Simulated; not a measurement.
# Sr2Ni4P7As, r2SCAN +U: a self-consistent calculation at fixed positions

Program: an electronic-structure code (development build), plane waves with its own PAW datasets. The cell is a crystal's, with a point defect. It was generated, and needn't be a real material.

## Input

Lengths are in Å, energies in eV and positions fractional. Keys for the starting density, mixing and convergence are left out.

```yaml
crystal:
  lattice:
    - [-5.163885, 0.083332, 0.084823]
    - [2.42711, -0.063346, 9.610628]
    - [2.505237, 4.688973, -0.053344]
  atoms:
    - { symbol: Sr, position: [0.623229, 0.249243, 0.245886] }
    - { symbol: Sr, position: [0.36366, 0.742809, 0.724059] }
    - { symbol: Ni, position: [0.002007, 0.004194, 0.254641] }
    - { symbol: Ni, position: [0.23363, 0.483617, 0.250321] }
    - { symbol: Ni, position: [0.988912, 0.997183, 0.753979] }
    - { symbol: Ni, position: [0.755061, 0.518119, 0.734806] }
    - { symbol: P, position: [0.327622, 0.139107, 0.640607] }
    - { symbol: P, position: [0.816208, 0.142655, 0.856153] }
    - { symbol: P, position: [0.040546, 0.363745, 0.861344] }
    - { symbol: P, position: [0.317319, 0.363062, 0.640577] }
    - { symbol: P, position: [0.676347, 0.86333, 0.36543] }
    - { symbol: P, position: [0.182571, 0.869753, 0.13216] }
    - { symbol: As, position: [0.959206, 0.642429, 0.137325] }
    - { symbol: P, position: [0.695741, 0.641708, 0.361279] }
kpoints:
  mp_grid: { grid: [4, 2, 4], shift: [0.0, 0.0, 0.5] }
magnetization:
  spin_polarized: false
scf:
  occupations: { method: gaussian, width: 0.0235 }
  lower_state_search: "off"
hamiltonian:
  pseudopotentials: { kind: paw }
  xc: r2scan
  hubbard:
    projectors: all-electron-ortho-atomic
    sites: [{ species: Ni, l: d, u_eff: 5.27 }]
total_charge: -1
basis:
  ecutwfc: 500
```

## Result

- Free energy: -40658.6438 eV per cell, -2904.1888 eV per atom (its zero depends on the PAW datasets)
- Energy extrapolated to zero smearing: -40658.6431 eV per cell
- Valence electrons: 143
- k-points at the start of the run: 16
- Spin: not polarised

Electrons near each atom are the smooth valence density's integral over a sphere (radii in Å: Sr 1.40, Ni 1.38, P 1.39, As 1.40). The spheres may overlap, only waves up to 11 Å⁻¹ are summed, and the values aren't ionic charges.

| Atom | Electrons |
|---|---|
| Sr 1 | 8.10 |
| Sr 2 | 8.11 |
| Ni 3 | 18.36 |
| Ni 4 | 18.30 |
| Ni 5 | 18.40 |
| Ni 6 | 18.33 |
| P 7 | 4.96 |
| P 8 | 5.11 |
| P 9 | 5.07 |
| P 10 | 5.00 |
| P 11 | 4.99 |
| P 12 | 5.12 |
| As 13 | 14.75 |
| P 14 | 5.12 |

Eigenvalues of the Hubbard occupation matrices (for one spin):

- Ni 3 3d: 0.86 0.90 0.92 0.94 0.94
- Ni 4 3d: 0.87 0.90 0.92 0.94 0.94
- Ni 5 3d: 0.85 0.90 0.92 0.94 0.94
- Ni 6 3d: 0.87 0.89 0.92 0.94 0.94

Long-wave Fourier components of the smooth valence density, as its integral over the cell times exp(-iG·r), in electrons:

| h k l | d, Å | Re | Im |
|---|---|---|---|
| 0 1 0 | 9.649 | -6.12 | 7.59 |
| 0 2 0 | 4.824 | 43.2 | -10.1 |
| 0 0 1 | 4.729 | 3.43 | -6.88 |
| 1 0 0 | 4.495 | 36.9 | 3.07 |
| 1 -1 0 | 4.441 | 22.7 | -7.72 |
| 1 0 -1 | 4.383 | 30.9 | 8.27 |
| 1 -1 -1 | 4.325 | -20.3 | -8.72 |
| 0 1 -1 | 4.255 | -4.74 | -0.71 |
| 0 1 1 | 4.237 | 0.36 | 7.10 |
| 1 1 0 | 3.785 | 19.5 | 6.57 |
| 1 1 -1 | 3.724 | -37.6 | -1.58 |
| 1 -2 0 | 3.692 | 23.1 | 8.21 |
| 1 -2 -1 | 3.618 | 21.8 | 0.85 |
| 0 2 -1 | 3.386 | -0.87 | -6.22 |

This state isn't known to be the ground state.
